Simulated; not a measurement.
# Nd2Ga2, PBE: a self-consistent calculation at fixed positions

Program: an electronic-structure code (development build), plane waves with its own PAW datasets. The cell matches entry 1522779 of the Crystallography Open Database, at 0.966 times its volume per atom.

## Input

Lengths are in Å, energies in eV and positions fractional. Keys for the starting density, mixing and convergence are left out.

```yaml
crystal:
  lattice:
    - [2.19208876, 5.55065541, 0.0]
    - [2.19208876, -5.55065541, 0.0]
    - [0.0, 0.0, -4.13407675]
  atoms:
    - { symbol: Nd, position: [0.1421, 0.8579, 0.75], spin: 3.0 }
    - { symbol: Nd, position: [0.8579, 0.1421, 0.25], spin: 3.0 }
    - { symbol: Ga, position: [0.4237, 0.5763, 0.75], spin: 0.0 }
    - { symbol: Ga, position: [0.5763, 0.4237, 0.25], spin: 0.0 }
kpoints:
  mp_grid: { grid: [5, 5, 4], shift: [0.5, 0.5, 0.0] }
magnetization:
  spin_polarized: true
scf:
  occupations: { method: fermi_dirac }
hamiltonian:
  pseudopotentials: { kind: paw }
  xc: pbe
basis:
  ecutwfc: 420
```

## Result

- Free energy: -22230.0289 eV per cell, -5557.5072 eV per atom (its zero depends on the PAW datasets)
- Energy extrapolated to zero smearing: -22229.8781 eV per cell
- Valence electrons: 54
- k-points at the start of the run: 51 (the crystal's symmetry wasn't imposed)
- Spin: collinear
- Total spin moment of the cell: about 7.5 μB

Electrons near each atom are the smooth valence density's integral over a sphere (radii in Å: Nd 1.40, Ga 1.40). The spheres may overlap, only waves up to 11 Å⁻¹ are summed, and the values aren't ionic charges. The spin moments are the program's own, from other spheres that don't overlap.

| Atom | Electrons | Spin moment, μB |
|---|---|---|
| Nd 1 | 11.57 | 3.34 |
| Nd 2 | 11.57 | 3.34 |
| Ga 3 | 12.15 | 0.00 |
| Ga 4 | 12.15 | 0.00 |

Long-wave Fourier components of the smooth valence density, as its integral over the cell times exp(-iG·r), in electrons:

| h k l | d, Å | Re | Im |
|---|---|---|---|
| 1 -1 0 | 5.551 | 8.66 | 0.00 |
| 0 1 0 | 4.078 | -7.42 | 0.00 |
| 1 0 0 | 4.078 | -7.42 | 0.00 |
| 1 -1 1 | 3.316 | -1.43 | 0.00 |
| 1 -1 -1 | 3.316 | 1.43 | 0.00 |
| 0 1 1 | 2.903 | -18.0 | 0.00 |
| 0 1 -1 | 2.903 | 18.1 | 0.00 |
| 1 0 1 | 2.903 | 18.0 | 0.00 |
| 1 0 -1 | 2.903 | -18.1 | 0.00 |
| 1 -2 0 | 2.828 | -13.1 | 0.00 |
| 2 -1 0 | 2.828 | -13.1 | 0.00 |
| 2 -2 0 | 2.775 | -16.9 | 0.00 |
| 1 -2 1 | 2.334 | 19.3 | 0.00 |
| 1 -2 -1 | 2.334 | -19.3 | 0.00 |

This state isn't known to be the ground state. An open f shell has many self-consistent states, and a run often ends in a higher one.
